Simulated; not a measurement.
# Pr2Co2SiC, r2SCAN: a self-consistent calculation at fixed positions

Program: an electronic-structure code (development build), plane waves with its own PAW datasets. The cell is strained, with displaced atoms. It was generated, and needn't be a real material.

## Input

Lengths are in Å, energies in eV and positions fractional. Keys for the starting density, mixing and convergence are left out.

```yaml
crystal:
  lattice:
    - [-1.975334, 2.960033, 4.380143]
    - [3.930823, -0.007808, -0.003533]
    - [1.963422, 2.985574, -4.402797]
  atoms:
    - { symbol: Pr, position: [0.314437, 0.807065, 0.685903], spin: 2.0 }
    - { symbol: Pr, position: [0.681264, 0.161639, 0.298968], spin: -2.0 }
    - { symbol: Co, position: [0.788766, 0.491727, 0.809982], spin: 3.0 }
    - { symbol: Co, position: [0.20258, 0.493114, 0.209011], spin: -3.0 }
    - { symbol: Si, position: [0.003269, 0.987528, 0.991525], spin: 0.0 }
    - { symbol: C, position: [0.499033, 0.502744, 0.501259], spin: 0.0 }
kpoints:
  mp_grid: { grid: [4, 5, 4], shift: [0.5, 0.5, 0.5] }
magnetization:
  spin_polarized: true
scf:
  occupations: { method: fermi_dirac }
hamiltonian:
  pseudopotentials: { kind: paw }
  xc: r2scan
basis:
  ecutwfc: 500
```

## Result

- Free energy: -25053.7633 eV per cell, -4175.6272 eV per atom (its zero depends on the PAW datasets)
- Energy extrapolated to zero smearing: -25053.6750 eV per cell
- Valence electrons: 68
- k-points at the start of the run: 40
- Spin: collinear
- Total spin moment of the cell: about -0.4 μB

Electrons near each atom are the smooth valence density's integral over a sphere (radii in Å: Pr 1.40, Co 1.39, Si 1.40, C 1.06). The spheres may overlap, only waves up to 11 Å⁻¹ are summed, and the values aren't ionic charges. The spin moments are the program's own, from other spheres that don't overlap.

| Atom | Electrons | Spin moment, μB |
|---|---|---|
| Pr 1 | 10.53 | 1.99 |
| Pr 2 | 10.52 | -2.00 |
| Co 3 | 17.47 | -0.14 |
| Co 4 | 17.49 | -0.22 |
| Si 5 | 3.68 | 0.00 |
| C 6 | 4.10 | -0.01 |

Long-wave Fourier components of the smooth valence density, as its integral over the cell times exp(-iG·r), in electrons:

| h k l | d, Å | Re | Im |
|---|---|---|---|
| 0 0 1 | 4.940 | 2.26 | -0.70 |
| 1 0 0 | 4.905 | -0.17 | 0.04 |
| 1 0 -1 | 4.390 | 22.7 | 2.86 |
| 1 -1 -1 | 3.590 | -24.2 | -2.06 |
| 0 1 0 | 3.585 | -22.4 | -0.53 |
| 1 -1 0 | 3.285 | -15.8 | 1.15 |
| 0 1 1 | 3.273 | -16.6 | -1.61 |
| 1 0 1 | 2.973 | -6.42 | 1.41 |
| 1 0 -2 | 2.634 | 15.2 | 0.44 |
| 0 1 -1 | 2.634 | 1.67 | -0.47 |
| 1 -1 -2 | 2.631 | 1.58 | -2.16 |
| 2 -1 -1 | 2.627 | 4.18 | -1.20 |
| 2 0 -1 | 2.618 | 12.2 | 0.33 |
| 1 1 0 | 2.617 | 2.36 | 0.20 |

A later search on this cell and these settings reached a state 3.8 meV per atom lower, so the state above isn't the ground state. An open f shell has many self-consistent states, and a run often ends in a higher one.
